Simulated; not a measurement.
# BaDy2CoO5, PBE: a self-consistent calculation at fixed positions

Program: an electronic-structure code (development build), plane waves with its own PAW datasets. The cell is strained, with displaced atoms. It was generated, and needn't be a real material.

## Input

Lengths are in Å, energies in eV and positions fractional. Keys for the starting density, mixing and convergence are left out.

```yaml
crystal:
  lattice:
    - [0.032321, 5.975883, -0.010427]
    - [3.869459, 0.020933, -0.026316]
    - [1.991237, 3.008762, -5.958814]
  atoms:
    - { symbol: Ba, position: [0.99265, 0.081965, 0.018711] }
    - { symbol: Dy, position: [0.679376, 0.230389, 0.594252] }
    - { symbol: Dy, position: [0.290928, 0.817021, 0.425529] }
    - { symbol: Co, position: [0.507121, 0.49715, 0.975158] }
    - { symbol: O, position: [0.500684, 0.028129, 0.003355] }
    - { symbol: O, position: [0.09936, 0.400532, 0.331664] }
    - { symbol: O, position: [0.605018, 0.362422, 0.312403] }
    - { symbol: O, position: [0.87554, 0.62747, 0.733958] }
    - { symbol: O, position: [0.405539, 0.695912, 0.675495] }
kpoints:
  mp_grid: { grid: [4, 5, 3], shift: [0.0, 0.0, 0.5] }
magnetization:
  spin_polarized: false
scf:
  occupations: { method: fermi_dirac }
  lower_state_search: "off"
hamiltonian:
  pseudopotentials: { kind: paw }
  xc: pbe
basis:
  ecutwfc: 420
```

## Result

- Free energy: -35124.8641 eV per cell, -3902.7627 eV per atom (its zero depends on the PAW datasets)
- Energy extrapolated to zero smearing: -35124.0614 eV per cell
- Valence electrons: 97
- k-points at the start of the run: 31
- Spin: not polarised

Electrons near each atom are the smooth valence density's integral over a sphere (radii in Å: Ba 1.40, Dy 1.40, Co 1.39, O 0.95). The spheres may overlap, only waves up to 11 Å⁻¹ are summed, and the values aren't ionic charges.

| Atom | Electrons |
|---|---|
| Ba 1 | 7.35 |
| Dy 2 | 18.01 |
| Dy 3 | 17.98 |
| Co 4 | 16.88 |
| O 5 | 5.69 |
| O 6 | 5.57 |
| O 7 | 5.61 |
| O 8 | 5.58 |
| O 9 | 5.65 |

Long-wave Fourier components of the smooth valence density, as the integral over the cell of the density times exp(-iG·r), in electrons:

| h k l | d, Å | Re | Im |
|---|---|---|---|
| 0 0 1 | 5.940 | -9.71 | 3.77 |
| 1 0 1 | 5.346 | -19.6 | -0.95 |
| 1 0 0 | 5.331 | -25.9 | 0.94 |
| 0 1 1 | 3.694 | -7.20 | -5.64 |
| 0 1 0 | 3.664 | -9.65 | -3.04 |
| 1 0 2 | 3.306 | 2.73 | -3.74 |
| 1 0 -1 | 3.296 | 8.69 | 7.59 |
| 1 1 1 | 3.264 | -12.4 | 3.01 |
| 1 -1 0 | 3.232 | -16.7 | -6.32 |
| 2 0 1 | 2.988 | 27.0 | 4.43 |
| 0 0 2 | 2.970 | 19.1 | 3.87 |
| 1 1 2 | 2.877 | 30.5 | -3.49 |
| 1 -1 -1 | 2.850 | 30.2 | 2.53 |
| 1 1 0 | 2.845 | 29.6 | -3.68 |

This state isn't known to be the ground state. Spin polarisation was switched off, and a magnetic state may lie much lower.
